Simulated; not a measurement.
# Pr2YCl6Li, PBE: a self-consistent calculation at fixed positions

Program: an electronic-structure code (development build), plane waves with its own PAW datasets. The cell is a known structure type with other elements put in, at an estimated volume. It was generated, and needn't be a real material.

## Input

Lengths are in Å, energies in eV and positions fractional. Keys for the starting density, mixing and convergence are left out.

```yaml
crystal:
  lattice:
    - [0.0, 5.09429855, 5.09429855]
    - [5.09429855, 0.0, 5.09429855]
    - [5.09429855, 5.09429855, 0.0]
  atoms:
    - { symbol: Pr, position: [0.25, 0.25, 0.25] }
    - { symbol: Pr, position: [0.75, 0.75, 0.75] }
    - { symbol: "Y", position: [0.0, 0.0, 0.0] }
    - { symbol: Cl, position: [0.7561, 0.2439, 0.2439] }
    - { symbol: Cl, position: [0.2439, 0.7561, 0.2439] }
    - { symbol: Cl, position: [0.2439, 0.7561, 0.7561] }
    - { symbol: Cl, position: [0.7561, 0.2439, 0.7561] }
    - { symbol: Cl, position: [0.2439, 0.2439, 0.7561] }
    - { symbol: Cl, position: [0.7561, 0.7561, 0.2439] }
    - { symbol: Li, position: [0.5, 0.5, 0.5] }
kpoints:
  mp_grid: { grid: [3, 3, 3], shift: [0.0, 0.0, 0.0] }
magnetization:
  spin_polarized: true
scf:
  occupations: { method: fermi_dirac }
hamiltonian:
  pseudopotentials: { kind: paw }
  xc: pbe
basis:
  ecutwfc: 420
```

## Result

- Free energy: -24414.6957 eV per cell, -2441.4696 eV per atom (its zero depends on the PAW datasets)
- Energy extrapolated to zero smearing: -24414.5195 eV per cell
- Valence electrons: 82
- k-points at the start of the run: 14 (the crystal's symmetry wasn't imposed)
- Spin: collinear
- Total spin moment of the cell: about 7.7 μB

Electrons near each atom are the smooth valence density's integral over a sphere (radii in Å: Pr 1.40, Y 1.40, Cl 1.28, Li 1.40). The spheres may overlap, only waves up to 11 Å⁻¹ are summed, and the values aren't ionic charges. The spin moments are the program's own, from other spheres that don't overlap.

| Atom | Electrons | Spin moment, μB |
|---|---|---|
| Pr 1 | 10.46 | 3.10 |
| Pr 2 | 10.46 | 3.10 |
| Y 3 | 9.25 | 0.11 |
| Cl 4 | 6.27 | 0.01 |
| Cl 5 | 6.27 | 0.01 |
| Cl 6 | 6.27 | 0.01 |
| Cl 7 | 6.27 | 0.01 |
| Cl 8 | 6.27 | 0.01 |
| Cl 9 | 6.27 | 0.01 |
| Li 10 | 2.54 | 0.00 |

Long-wave Fourier components of the smooth valence density, as its integral over the cell times exp(-iG·r), in electrons:

| h k l | d, Å | Re | Im |
|---|---|---|---|
| 0 1 0 | 5.882 | 7.61 | 0.00 |
| 1 0 0 | 5.882 | 7.61 | 0.00 |
| 0 0 1 | 5.882 | 7.61 | 0.00 |
| 1 1 1 | 5.882 | 7.61 | 0.00 |
| 0 1 1 | 5.094 | 2.96 | 0.00 |
| 1 0 1 | 5.094 | 2.96 | 0.00 |
| 1 1 0 | 5.094 | 2.96 | 0.00 |
| 1 -1 0 | 3.602 | 13.8 | 0.00 |
| 0 1 -1 | 3.602 | 13.8 | 0.00 |
| 1 0 -1 | 3.602 | 13.8 | 0.00 |
| 1 2 1 | 3.602 | 13.8 | 0.00 |
| 2 1 1 | 3.602 | 13.8 | 0.00 |
| 1 1 2 | 3.602 | 13.8 | 0.00 |
| 0 2 1 | 3.072 | 3.33 | 0.00 |

This state isn't known to be the ground state. An open f shell has many self-consistent states, and a run often ends in a higher one.
